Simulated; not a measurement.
# LaTeB5, PBE: a self-consistent calculation at fixed positions

Program: an electronic-structure code (development build), plane waves with its own PAW datasets. The cell is a crystal's, with a point defect. It was generated, and needn't be a real material.

## Input

Lengths are in Å, energies in eV and positions fractional. Keys for the starting density, mixing and convergence are left out.

```yaml
crystal:
  lattice:
    - [4.527769, -0.005987, 0.005312]
    - [-0.005987, 4.720843, 0.010792]
    - [0.005312, 0.010792, 4.530377]
  atoms:
    - { symbol: La, position: [0.999637, 0.040087, 0.981053] }
    - { symbol: Te, position: [0.199598, 0.536662, 0.509927] }
    - { symbol: B, position: [0.555069, 0.218821, 0.518071] }
    - { symbol: B, position: [0.7986, 0.477381, 0.451732] }
    - { symbol: B, position: [0.49176, 0.820462, 0.46784] }
    - { symbol: B, position: [0.553863, 0.485837, 0.202492] }
    - { symbol: B, position: [0.47237, 0.506662, 0.82652] }
kpoints:
  mp_grid: { grid: [4, 4, 4], shift: [0.0, 0.5, 0.5] }
magnetization:
  spin_polarized: false
scf:
  occupations: { method: fermi_dirac }
  lower_state_search: "off"
hamiltonian:
  pseudopotentials: { kind: paw }
  xc: pbe
basis:
  ecutwfc: 420
```

## Result

- Free energy: -14001.3524 eV per cell, -2000.1932 eV per atom (its zero depends on the PAW datasets)
- Energy extrapolated to zero smearing: -14001.3069 eV per cell
- Valence electrons: 42
- k-points at the start of the run: 32
- Spin: not polarised

Electrons near each atom are the smooth valence density's integral over a sphere (radii in Å: La 1.40, Te 1.40, B 1.15). The spheres may overlap, only waves up to 11 Å⁻¹ are summed, and the values aren't ionic charges.

| Atom | Electrons |
|---|---|
| La 1 | 8.20 |
| Te 2 | 15.34 |
| B 3 | 3.14 |
| B 4 | 3.69 |
| B 5 | 3.08 |
| B 6 | 3.39 |
| B 7 | 3.20 |

Long-wave Fourier components of the smooth valence density, as its integral over the cell times exp(-iG·r), in electrons:

| h k l | d, Å | Re | Im |
|---|---|---|---|
| 0 1 0 | 4.721 | -10.6 | 0.49 |
| 0 0 1 | 4.530 | -10.2 | 0.59 |
| 1 0 0 | 4.528 | 2.83 | -8.50 |
| 0 1 1 | 3.276 | 13.6 | -2.66 |
| 1 -1 0 | 3.272 | -0.12 | 7.98 |
| 1 1 0 | 3.264 | 6.05 | 7.08 |
| 0 1 -1 | 3.261 | 13.2 | -3.50 |
| 1 0 1 | 3.206 | 4.32 | 8.26 |
| 1 0 -1 | 3.199 | 0.90 | 6.71 |
| 1 -1 -1 | 2.654 | 11.1 | -5.62 |
| 1 1 1 | 2.654 | 3.32 | -7.61 |
| 1 -1 1 | 2.651 | 8.56 | -5.04 |
| 1 1 -1 | 2.642 | 6.54 | -8.44 |
| 0 2 0 | 2.360 | 10.1 | -3.77 |

This state isn't known to be the ground state.
